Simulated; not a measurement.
# Sr2Si2Hg2Se8, revPBE: a self-consistent calculation at fixed positions

Program: an electronic-structure code (development build), plane waves with its own PAW datasets. The cell is a known structure type with other elements put in, at an estimated volume. It was generated, and needn't be a real material.

## Input

Lengths are in Å, energies in eV and positions fractional. Keys for the starting density, mixing and convergence are left out.

```yaml
crystal:
  lattice:
    - [-10.934643, 0.0, 0.0]
    - [0.0, -5.42096, 3.348599]
    - [0.0, 5.42096, 3.348599]
  atoms:
    - { symbol: Sr, position: [0.0, 0.2532, 0.2532] }
    - { symbol: Sr, position: [0.5, 0.2532, 0.2532] }
    - { symbol: Si, position: [0.75, 0.5194, 0.9558] }
    - { symbol: Si, position: [0.25, 0.9558, 0.5194] }
    - { symbol: Hg, position: [0.75, 0.86097, 0.52687] }
    - { symbol: Hg, position: [0.25, 0.52687, 0.86097] }
    - { symbol: Se, position: [0.92374, 0.72152, 0.18248] }
    - { symbol: Se, position: [0.07626, 0.18248, 0.72152] }
    - { symbol: Se, position: [0.57626, 0.72152, 0.18248] }
    - { symbol: Se, position: [0.42374, 0.18248, 0.72152] }
    - { symbol: Se, position: [0.75, 0.1446, 0.9624] }
    - { symbol: Se, position: [0.25, 0.9624, 0.1446] }
    - { symbol: Se, position: [0.75, 0.4286, 0.5574] }
    - { symbol: Se, position: [0.25, 0.5574, 0.4286] }
kpoints:
  mp_grid: { grid: [2, 3, 3], shift: [0.5, 0.5, 0.5] }
magnetization:
  spin_polarized: false
scf:
  occupations: { method: fermi_dirac }
  lower_state_search: "off"
hamiltonian:
  pseudopotentials: { kind: paw }
  xc: revpbe
basis:
  ecutwfc: 420
```

## Result

- Free energy: -79820.7392 eV per cell, -5701.4814 eV per atom (its zero depends on the PAW datasets)
- Energy extrapolated to zero smearing: -79820.7391 eV per cell
- Valence electrons: 196
- k-points at the start of the run: 4
- Spin: not polarised

Electrons near each atom are the smooth valence density's integral over a sphere (radii in Å: Sr 1.40, Si 1.40, Hg 1.40, Se 1.40). The spheres may overlap, only waves up to 11 Å⁻¹ are summed, and the values aren't ionic charges.

| Atom | Electrons |
|---|---|
| Sr 1 | 7.98 |
| Sr 2 | 7.98 |
| Si 3 | 3.37 |
| Si 4 | 3.37 |
| Hg 5 | 18.55 |
| Hg 6 | 18.55 |
| Se 7 | 15.03 |
| Se 8 | 15.03 |
| Se 9 | 15.03 |
| Se 10 | 15.03 |
| Se 11 | 15.09 |
| Se 12 | 15.09 |
| Se 13 | 15.06 |
| Se 14 | 15.06 |

Long-wave Fourier components of the smooth valence density, as its integral over the cell times exp(-iG·r), in electrons:

| h k l | d, Å | Re | Im |
|---|---|---|---|
| 0 0 1 | 5.698 | -3.24 | -4.93 |
| 0 1 0 | 5.698 | -3.24 | -4.93 |
| 2 0 0 | 5.467 | -48.4 | 0.00 |
| 0 1 -1 | 5.421 | -30.7 | 0.00 |
| 1 0 1 | 5.053 | 8.75 | -10.5 |
| 1 0 -1 | 5.053 | -8.75 | -10.5 |
| 1 1 0 | 5.053 | -8.75 | 10.5 |
| 1 -1 0 | 5.053 | 8.75 | 10.5 |
| 1 1 -1 | 4.857 | 25.4 | 0.00 |
| 1 -1 1 | 4.857 | -25.4 | 0.00 |
| 2 0 1 | 3.945 | 11.6 | -17.6 |
| 2 0 -1 | 3.945 | 11.6 | 17.6 |
| 2 1 0 | 3.945 | 11.6 | -17.6 |
| 2 -1 0 | 3.945 | 11.6 | 17.6 |

This state isn't known to be the ground state.
